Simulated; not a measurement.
# Mg6Dy2, PBE +U: a self-consistent calculation at fixed positions

Program: an electronic-structure code (development build), plane waves with its own PAW datasets. The cell matches entry 1524761 of the Crystallography Open Database, at 0.977 times its volume per atom.

## Input

Lengths are in Å, energies in eV and positions fractional. Keys for the starting density, mixing and convergence are left out.

```yaml
crystal:
  lattice:
    - [3.60511593, 7.21023186, 3.60511593]
    - [3.60511593, 0.0, 3.60511593]
    - [-3.60511593, 0.0, 3.60511593]
  atoms:
    - { symbol: Mg, position: [0.0, 0.5, 0.5] }
    - { symbol: Mg, position: [0.5, 0.5, 0.0] }
    - { symbol: Mg, position: [0.25, 0.25, 0.0] }
    - { symbol: Mg, position: [0.75, 0.25, 0.5] }
    - { symbol: Mg, position: [0.25, 0.75, 0.5] }
    - { symbol: Mg, position: [0.75, 0.75, 0.0] }
    - { symbol: Dy, position: [0.0, 0.0, 0.0], spin: 5.0 }
    - { symbol: Dy, position: [0.5, 0.0, 0.5], spin: -5.0 }
kpoints:
  mp_grid: { grid: [3, 4, 4], shift: [0.5, 0.0, 0.0] }
magnetization:
  spin_polarized: true
scf:
  occupations: { method: fermi_dirac }
hamiltonian:
  pseudopotentials: { kind: paw }
  xc: pbe
  hubbard:
    projectors: all-electron-ortho-atomic
    sites: [{ species: Dy, l: f, u_eff: 2.05 }]
basis:
  ecutwfc: 420
```

## Result

- Free energy: -32753.5029 eV per cell, -4094.1879 eV per atom (its zero depends on the PAW datasets)
- Energy extrapolated to zero smearing: -32753.3872 eV per cell
- Valence electrons: 100
- k-points at the start of the run: 26 (the crystal's symmetry wasn't imposed)
- Spin: collinear
- Total spin moment of the cell: about 0.0 μB

Electrons near each atom are the smooth valence density's integral over a sphere (radii in Å: Mg 1.40, Dy 1.40). The spheres may overlap, only waves up to 11 Å⁻¹ are summed, and the values aren't ionic charges. The spin moments are the program's own, from other spheres that don't overlap.

| Atom | Electrons | Spin moment, μB |
|---|---|---|
| Mg 1 | 8.91 | 0.00 |
| Mg 2 | 8.91 | 0.00 |
| Mg 3 | 8.99 | 0.00 |
| Mg 4 | 8.99 | 0.00 |
| Mg 5 | 8.99 | 0.00 |
| Mg 6 | 8.99 | 0.00 |
| Dy 7 | 17.84 | 4.74 |
| Dy 8 | 17.84 | -4.74 |

Long-wave Fourier components of the smooth valence density, as its integral over the cell times exp(-iG·r), in electrons:

| h k l | d, Å | Re | Im |
|---|---|---|---|
| 1 0 1 | 4.163 | 14.2 | 0.00 |
| 0 1 0 | 4.163 | 14.1 | 0.00 |
| 1 0 -1 | 4.163 | 14.2 | 0.00 |
| 2 1 0 | 4.163 | 14.2 | 0.00 |
| 1 1 1 | 3.605 | 12.8 | 0.00 |
| 1 1 -1 | 3.605 | 12.8 | 0.00 |
| 2 0 0 | 3.605 | 12.8 | 0.00 |
| 0 0 2 | 2.549 | 61.3 | 0.00 |
| 1 -1 1 | 2.549 | 61.4 | 0.00 |
| 1 -1 -1 | 2.549 | 61.4 | 0.00 |
| 2 2 0 | 2.549 | 61.3 | 0.00 |
| 3 1 1 | 2.549 | 61.4 | 0.00 |
| 3 1 -1 | 2.549 | 61.4 | 0.00 |
| 0 1 2 | 2.174 | 7.06 | 0.00 |

A later search on this cell and these settings reached a lower state, so the state above isn't the ground state. An open f shell has many self-consistent states, and a run often ends in a higher one.
